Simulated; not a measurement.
# SnMnF6, LDA +U: a self-consistent calculation at fixed positions

Program: an electronic-structure code (development build), plane waves with its own PAW datasets. The cell is strained, with displaced atoms. It was generated, and needn't be a real material.

## Input

Lengths are in Å, energies in eV and positions fractional. Keys for the starting density, mixing and convergence are left out.

```yaml
crystal:
  lattice:
    - [2.711738, 4.563864, -0.078964]
    - [-2.677146, 4.543892, -0.082105]
    - [-0.008795, -3.116914, 4.576335]
  atoms:
    - { symbol: Sn, position: [0.001607, 2.7e-05, 0.001351] }
    - { symbol: Mn, position: [0.510095, 0.506588, 0.512873] }
    - { symbol: F, position: [0.415559, 0.809762, 0.249025] }
    - { symbol: F, position: [0.02033, 0.419835, 0.25877] }
    - { symbol: F, position: [0.809964, 0.017658, 0.250206] }
    - { symbol: F, position: [0.581138, 0.189646, 0.757461] }
    - { symbol: F, position: [0.983934, 0.572495, 0.745961] }
    - { symbol: F, position: [0.18253, 0.979774, 0.747626] }
kpoints:
  mp_grid: { grid: [4, 4, 4], shift: [0.5, 0.5, 0.0] }
magnetization:
  spin_polarized: true
scf:
  occupations: { method: fermi_dirac }
hamiltonian:
  pseudopotentials: { kind: paw }
  xc: lda
  hubbard:
    projectors: all-electron-ortho-atomic
    sites:
      - { species: Mn, l: d, u_eff: 2.16 }
      - { species: F, l: p, u_eff: 0.0 }
    v: [{ species: [Mn, F], l: [d, p], v: 1.25, r_cut: 2.759 }]
basis:
  ecutwfc: 420
```

## Result

- Free energy: -14483.2277 eV per cell, -1810.4035 eV per atom (its zero depends on the PAW datasets)
- Energy extrapolated to zero smearing: -14483.2277 eV per cell
- Valence electrons: 71
- k-points at the start of the run: 32
- Spin: collinear
- Total spin moment of the cell: about 5.0 μB

Electrons near each atom are the smooth valence density's integral over a sphere (radii in Å: Sn 1.40, Mn 1.40, F 0.96). The spheres may overlap, only waves up to 11 Å⁻¹ are summed, and the values aren't ionic charges. The spin moments are the program's own, from other spheres that don't overlap.

| Atom | Electrons | Spin moment, μB |
|---|---|---|
| Sn 1 | 12.83 | 0.00 |
| Mn 2 | 13.42 | 4.37 |
| F 3 | 6.67 | 0.02 |
| F 4 | 6.67 | 0.02 |
| F 5 | 6.65 | 0.02 |
| F 6 | 6.66 | 0.02 |
| F 7 | 6.67 | 0.02 |
| F 8 | 6.66 | 0.02 |

Long-wave Fourier components of the smooth valence density, as its integral over the cell times exp(-iG·r), in electrons:

| h k l | d, Å | Re | Im |
|---|---|---|---|
| 0 0 1 | 4.521 | -2.05 | 0.88 |
| 1 0 0 | 4.378 | 4.66 | 0.50 |
| 1 1 -1 | 4.362 | 4.63 | 0.54 |
| 0 1 0 | 4.349 | 4.14 | 0.33 |
| 1 0 -1 | 3.867 | 16.3 | 0.18 |
| 0 1 -1 | 3.854 | 17.1 | 0.52 |
| 1 1 0 | 3.718 | 16.9 | -1.19 |
| 1 1 -2 | 2.767 | 20.7 | 0.85 |
| 1 0 1 | 2.718 | 19.5 | -1.15 |
| 0 1 1 | 2.709 | 20.9 | -1.48 |
| 1 -1 0 | 2.694 | 3.29 | 0.00 |
| 2 1 -1 | 2.653 | 3.48 | -1.62 |
| 1 2 -1 | 2.636 | 3.32 | -1.21 |
| 1 0 -2 | 2.361 | -6.86 | -0.59 |

This state isn't known to be the ground state.
